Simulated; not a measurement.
# Ge2Ca2Mn2, PBE: a self-consistent calculation at fixed positions

Program: an electronic-structure code (development build), plane waves with its own PAW datasets. The cell matches entry 1539711 of the Crystallography Open Database, at 1.013 times its volume per atom.

## Input

Lengths are in Å, energies in eV and positions fractional. Keys for the starting density, mixing and convergence are left out.

```yaml
crystal:
  lattice:
    - [4.255454, 0.0, 0.0]
    - [0.0, 4.255454, 0.0]
    - [0.0, 0.0, 7.2283461]
  atoms:
    - { symbol: Ge, position: [0.0, 0.5, 0.721] }
    - { symbol: Ge, position: [0.5, 0.0, 0.279] }
    - { symbol: Ca, position: [0.0, 0.5, 0.165] }
    - { symbol: Ca, position: [0.5, 0.0, 0.835] }
    - { symbol: Mn, position: [0.0, 0.0, 0.0], spin: 4.5, spin_axis: [0.44721, 0.0, 0.89443] }
    - { symbol: Mn, position: [0.5, 0.5, 0.0], spin: 4.5, spin_axis: [0.44721, 0.0, -0.89443] }
kpoints:
  mp_grid: { grid: [4, 4, 3], shift: [0.5, 0.5, 0.5] }
magnetization:
  noncollinear: true
  spin_orbit: false
scf:
  occupations: { method: fermi_dirac }
hamiltonian:
  pseudopotentials: { kind: paw }
  xc: pbe
basis:
  ecutwfc: 420
```

## Result

- Free energy: -20016.5628 eV per cell, -3336.0938 eV per atom (its zero depends on the PAW datasets)
- Energy extrapolated to zero smearing: -20016.5058 eV per cell
- Valence electrons: 78
- k-points at the start of the run: 6
- Spin: spinor wavefunctions
- Total spin moment of the cell: about (0.0, 0.0, 0.0) μB

Electrons near each atom are the smooth valence density's integral over a sphere (radii in Å: Ge 1.40, Ca 1.40, Mn 1.40). The spheres may overlap, only waves up to 11 Å⁻¹ are summed, and the values aren't ionic charges. The spin moments are the program's own, under a smooth weight round each atom that overlaps its neighbours', so an atom can show some of a neighbour's spin and they needn't add up to the total.

| Atom | Electrons | Spin moment (x, y, z), μB |
|---|---|---|
| Ge 1 | 12.74 | 0.00, 0.00, 0.00 |
| Ge 2 | 12.74 | 0.00, 0.00, 0.00 |
| Ca 3 | 9.04 | 0.00, 0.00, 0.00 |
| Ca 4 | 9.04 | 0.00, 0.00, 0.00 |
| Mn 5 | 14.57 | 0.00, 0.00, 2.79 |
| Mn 6 | 14.57 | 0.00, 0.00, -2.79 |

Long-wave Fourier components of the smooth valence density, as its integral over the cell times exp(-iG·r), in electrons:

| h k l | d, Å | Re | Im |
|---|---|---|---|
| 0 0 1 | 7.228 | 32.2 | 0.00 |
| 0 1 1 | 3.667 | 0.00 | -9.86 |
| 0 1 -1 | 3.667 | 0.00 | 9.86 |
| 1 0 1 | 3.667 | 0.00 | 9.86 |
| 1 0 -1 | 3.667 | 0.00 | -9.86 |
| 0 0 2 | 3.614 | -3.01 | 0.00 |
| 1 1 0 | 3.009 | -9.70 | 0.00 |
| 1 -1 0 | 3.009 | -9.70 | 0.00 |
| 1 1 1 | 2.778 | 17.7 | 0.00 |
| 1 1 -1 | 2.778 | 17.7 | 0.00 |
| 1 -1 1 | 2.778 | 17.7 | 0.00 |
| 1 -1 -1 | 2.778 | 17.7 | 0.00 |
| 0 1 2 | 2.755 | 0.00 | 15.7 |
| 0 1 -2 | 2.755 | 0.00 | -15.7 |

This state isn't known to be the ground state.
